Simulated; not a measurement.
# PtTi, PBEsol with spin-orbit coupling: a self-consistent calculation at fixed positions

Program: an electronic-structure code (development build), plane waves with its own PAW datasets. The cell is a known structure type with other elements put in, then strained and with its atoms displaced. It was generated, and needn't be a real material.

## Input

Lengths are in Å, energies in eV and positions fractional. Keys for the starting density, mixing and convergence are left out.

```yaml
crystal:
  lattice:
    - [3.235444, -0.084338, -0.005854]
    - [-0.084338, 3.201364, -0.019523]
    - [-0.005854, -0.019523, 3.294555]
  atoms:
    - { symbol: Pt, position: [0.00439, 0.999695, 0.003225] }
    - { symbol: Ti, position: [0.486652, 0.508855, 0.484358], spin: 1, spin_axis: [-0.00178, -0.00593, 0.99998] }
kpoints:
  mp_grid: { grid: [6, 6, 6], shift: [0.5, 0.5, 0.0] }
magnetization:
  noncollinear: true
  spin_orbit: true
scf:
  occupations: { method: fermi_dirac }
hamiltonian:
  pseudopotentials: { kind: paw_fr }
  xc: pbesol
basis:
  ecutwfc: 420
```

## Result

- Free energy: -14893.1400 eV per cell, -7446.5700 eV per atom (its zero depends on the PAW datasets)
- Energy extrapolated to zero smearing: -14893.0911 eV per cell
- Valence electrons: 30
- k-points at the start of the run: 216
- Spin: spinor wavefunctions, with every site's spin moment under 0.01 μB

Electrons near each atom are the smooth valence density's integral over a sphere (radii in Å: Pt 1.40, Ti 1.40). The spheres may overlap, only waves up to 11 Å⁻¹ are summed, and the values aren't ionic charges.

| Atom | Electrons |
|---|---|
| Pt 1 | 16.98 |
| Ti 2 | 10.82 |

Long-wave Fourier components of the smooth valence density, as its integral over the cell times exp(-iG·r), in electrons:

| h k l | d, Å | Re | Im |
|---|---|---|---|
| 0 0 1 | 3.294 | 4.03 | -1.02 |
| 1 0 0 | 3.232 | 3.93 | -0.98 |
| 0 1 0 | 3.198 | 3.89 | 0.45 |
| 1 -1 0 | 2.335 | 13.7 | 0.56 |
| 1 0 -1 | 2.312 | 13.6 | -0.14 |
| 0 1 -1 | 2.309 | 13.5 | -0.69 |
| 1 0 1 | 2.303 | 13.4 | 0.64 |
| 0 1 1 | 2.281 | 13.4 | 0.09 |
| 1 1 0 | 2.216 | 12.9 | -0.04 |
| 1 -1 1 | 1.911 | 1.37 | -1.35 |
| 1 -1 -1 | 1.900 | 1.23 | -0.23 |
| 1 1 -1 | 1.848 | 1.10 | 0.27 |
| 1 1 1 | 1.829 | 1.07 | -0.78 |
| 0 0 2 | 1.647 | 7.75 | 0.52 |

This state isn't known to be the ground state.
